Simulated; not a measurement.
# La3Tl, r2SCAN: a self-consistent calculation at fixed positions

Program: an electronic-structure code (development build), plane waves with its own PAW datasets. The cell is a known structure type with other elements put in, then strained and with its atoms displaced. It was generated, and needn't be a real material.

## Input

Lengths are in Å, energies in eV and positions fractional. Keys for the starting density, mixing and convergence are left out.

```yaml
crystal:
  lattice:
    - [4.95953, 0.047329, -0.000219]
    - [0.047329, 4.864907, -0.011979]
    - [-0.000219, -0.011979, 4.873168]
  atoms:
    - { symbol: La, position: [0.987671, 0.421975, 0.465067] }
    - { symbol: La, position: [0.431977, 0.900551, 0.479321] }
    - { symbol: La, position: [0.464328, 0.487916, 0.984474] }
    - { symbol: Tl, position: [0.890717, 0.007871, 0.09267] }
kpoints:
  mp_grid: { grid: [4, 4, 4], shift: [0.5, 0.5, 0.0] }
magnetization:
  spin_polarized: false
scf:
  occupations: { method: fermi_dirac }
  lower_state_search: "off"
hamiltonian:
  pseudopotentials: { kind: paw }
  xc: r2scan
basis:
  ecutwfc: 500
```

## Result

- Free energy: -30252.4277 eV per cell, -7563.1069 eV per atom (its zero depends on the PAW datasets)
- Energy extrapolated to zero smearing: -30252.3638 eV per cell
- Valence electrons: 46
- k-points at the start of the run: 32
- Spin: not polarised

Electrons near each atom are the smooth valence density's integral over a sphere (radii in Å: La 1.40, Tl 1.40). The spheres may overlap, only waves up to 11 Å⁻¹ are summed, and the values aren't ionic charges.

| Atom | Electrons |
|---|---|
| La 1 | 8.44 |
| La 2 | 8.44 |
| La 3 | 8.40 |
| Tl 4 | 11.60 |

Long-wave Fourier components of the smooth valence density, as its integral over the cell times exp(-iG·r), in electrons:

| h k l | d, Å | Re | Im |
|---|---|---|---|
| 1 0 0 | 4.959 | 1.37 | 2.39 |
| 0 0 1 | 4.873 | 1.41 | -7.43 |
| 0 1 0 | 4.864 | 2.34 | -0.23 |
| 1 1 0 | 3.506 | 4.60 | -0.78 |
| 1 0 -1 | 3.476 | -2.62 | 9.22 |
| 1 0 1 | 3.476 | 2.76 | 0.47 |
| 0 1 -1 | 3.451 | 2.43 | 3.14 |
| 1 -1 0 | 3.439 | 1.51 | 9.02 |
| 0 1 1 | 3.434 | 1.78 | -5.68 |
| 1 1 -1 | 2.851 | 11.3 | 10.9 |
| 1 1 1 | 2.841 | 13.6 | 7.49 |
| 1 -1 1 | 2.815 | 16.7 | 0.92 |
| 1 -1 -1 | 2.805 | 11.1 | 3.14 |
| 2 0 0 | 2.479 | 7.86 | 8.90 |

This state isn't known to be the ground state.
